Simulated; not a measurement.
# O7SrAl2B2, PBE: a self-consistent calculation at fixed positions

Program: an electronic-structure code (development build), plane waves with its own PAW datasets. The cell matches entry 1521340 of the Crystallography Open Database, at 1.035 times its volume per atom.

## Input

Lengths are in Å, energies in eV and positions fractional. Keys for the starting density, mixing and convergence are left out.

```yaml
crystal:
  lattice:
    - [2.480235, 4.295886, 0.0]
    - [-2.480235, 4.295886, 0.0]
    - [0.0, -2.86392, 8.070661]
  atoms:
    - { symbol: O, position: [0.5, 0.4999, 0.4999] }
    - { symbol: O, position: [0.3205, 0.9572, 0.7927] }
    - { symbol: O, position: [0.515, 0.3205, 0.7927] }
    - { symbol: O, position: [0.9572, 0.515, 0.7927] }
    - { symbol: O, position: [0.485, 0.0428, 0.2073] }
    - { symbol: O, position: [0.0428, 0.6795, 0.2073] }
    - { symbol: O, position: [0.6795, 0.485, 0.2073] }
    - { symbol: Sr, position: [0.0, 0.0, 0.0] }
    - { symbol: Al, position: [0.5704, 0.5703, 0.7111] }
    - { symbol: Al, position: [0.4296, 0.4297, 0.2889] }
    - { symbol: B, position: [0.7353, 0.7352, 0.2058] }
    - { symbol: B, position: [0.2647, 0.2648, 0.7942] }
kpoints:
  mp_grid: { grid: [4, 4, 3], shift: [0.5, 0.5, 0.0] }
magnetization:
  spin_polarized: false
scf:
  occupations: { method: fermi_dirac }
  lower_state_search: "off"
hamiltonian:
  pseudopotentials: { kind: paw }
  xc: pbe
basis:
  ecutwfc: 420
```

## Result

- Free energy: -8919.5040 eV per cell, -743.2920 eV per atom (its zero depends on the PAW datasets)
- Energy extrapolated to zero smearing: -8919.5040 eV per cell
- Valence electrons: 64
- k-points at the start of the run: 24
- Spin: not polarised

Electrons near each atom are the smooth valence density's integral over a sphere (radii in Å: O 0.95, Sr 1.40, Al 1.40, B 1.15). The spheres may overlap, only waves up to 11 Å⁻¹ are summed, and the values aren't ionic charges.

| Atom | Electrons |
|---|---|
| O 1 | 5.85 |
| O 2 | 5.93 |
| O 3 | 5.93 |
| O 4 | 5.93 |
| O 5 | 5.93 |
| O 6 | 5.93 |
| O 7 | 5.93 |
| Sr 8 | 8.01 |
| Al 9 | 4.65 |
| Al 10 | 4.65 |
| B 11 | 4.95 |
| B 12 | 4.95 |

Long-wave Fourier components of the smooth valence density, as its integral over the cell times exp(-iG·r), in electrons:

| h k l | d, Å | Re | Im |
|---|---|---|---|
| 0 0 1 | 8.071 | 12.1 | 0.00 |
| 0 1 0 | 4.230 | -6.22 | 0.00 |
| 1 0 0 | 4.230 | -6.22 | 0.00 |
| 1 1 -1 | 4.230 | -6.22 | 0.00 |
| 0 1 -1 | 4.048 | 2.86 | 0.00 |
| 1 0 -1 | 4.048 | 2.86 | 0.00 |
| 1 1 0 | 4.048 | 2.86 | 0.00 |
| 0 0 2 | 4.035 | -20.0 | 0.01 |
| 0 1 1 | 3.503 | 16.8 | 0.01 |
| 1 0 1 | 3.503 | 16.8 | 0.00 |
| 1 1 -2 | 3.503 | 16.8 | 0.00 |
| 0 1 -2 | 3.214 | 0.82 | 0.00 |
| 1 0 -2 | 3.214 | 0.82 | 0.01 |
| 1 1 1 | 3.214 | 0.82 | -0.01 |

This state isn't known to be the ground state.
